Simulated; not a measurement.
# Sc4Al8, r2SCAN: a self-consistent calculation at fixed positions

Program: an electronic-structure code (development build), plane waves with its own PAW datasets. The cell is a known structure type with other elements put in, at an estimated volume. It was generated, and needn't be a real material.

## Input

Lengths are in Å, energies in eV and positions fractional. Keys for the starting density, mixing and convergence are left out.

```yaml
crystal:
  lattice:
    - [2.983615, 5.167768, 0.0]
    - [-2.983615, 5.167768, 0.0]
    - [0.0, 0.0, 9.680249]
  atoms:
    - { symbol: Sc, position: [0.3333, 0.3334, 0.0619] }
    - { symbol: Sc, position: [0.6666, 0.6667, 0.5619] }
    - { symbol: Sc, position: [0.3333, 0.3334, 0.4381] }
    - { symbol: Sc, position: [0.6667, 0.6667, 0.9381] }
    - { symbol: Al, position: [0.0, 0.0, 0.0] }
    - { symbol: Al, position: [0.0, 0.0, 0.5] }
    - { symbol: Al, position: [0.83129, 0.83129, 0.25] }
    - { symbol: Al, position: [0.16871, 0.66258, 0.75] }
    - { symbol: Al, position: [0.33742, 0.83129, 0.25] }
    - { symbol: Al, position: [0.16871, 0.16871, 0.75] }
    - { symbol: Al, position: [0.83129, 0.33742, 0.25] }
    - { symbol: Al, position: [0.66258, 0.16871, 0.75] }
kpoints:
  mp_grid: { grid: [4, 4, 2], shift: [0.0, 0.0, 0.5] }
magnetization:
  spin_polarized: false
scf:
  occupations: { method: fermi_dirac }
  lower_state_search: "off"
hamiltonian:
  pseudopotentials: { kind: paw }
  xc: r2scan
basis:
  ecutwfc: 500
```

## Result

- Free energy: -12886.6845 eV per cell, -1073.8904 eV per atom (its zero depends on the PAW datasets)
- Energy extrapolated to zero smearing: -12886.5624 eV per cell
- Valence electrons: 68
- k-points at the start of the run: 10
- Spin: not polarised

Electrons near each atom are the smooth valence density's integral over a sphere (radii in Å: Sc 1.40, Al 1.40). The spheres may overlap, only waves up to 11 Å⁻¹ are summed, and the values aren't ionic charges.

| Atom | Electrons |
|---|---|
| Sc 1 | 9.18 |
| Sc 2 | 9.18 |
| Sc 3 | 9.18 |
| Sc 4 | 9.18 |
| Al 5 | 1.77 |
| Al 6 | 1.77 |
| Al 7 | 1.80 |
| Al 8 | 1.80 |
| Al 9 | 1.80 |
| Al 10 | 1.80 |
| Al 11 | 1.80 |
| Al 12 | 1.80 |

Long-wave Fourier components of the smooth valence density, as the integral over the cell of the density times exp(-iG·r), in electrons:

| h k l | d, Å | Re | Im |
|---|---|---|---|
| 0 1 0 | 5.168 | -12.4 | 0.01 |
| 1 0 0 | 5.168 | -12.4 | 0.00 |
| 1 1 0 | 5.168 | -12.4 | 0.00 |
| 0 0 2 | 4.840 | 17.7 | 0.00 |
| 0 1 1 | 4.559 | -8.16 | 0.00 |
| 0 1 -1 | 4.559 | 8.16 | 0.00 |
| 1 0 1 | 4.559 | -8.16 | 0.00 |
| 1 0 -1 | 4.559 | 8.17 | 0.00 |
| 1 1 1 | 4.559 | 8.16 | 0.00 |
| 1 1 -1 | 4.559 | -8.17 | 0.00 |
| 0 1 2 | 3.533 | -9.10 | 0.00 |
| 0 1 -2 | 3.533 | -9.10 | 0.00 |
| 1 0 2 | 3.533 | -9.10 | 0.00 |
| 1 0 -2 | 3.533 | -9.10 | 0.00 |

This state isn't known to be the ground state.
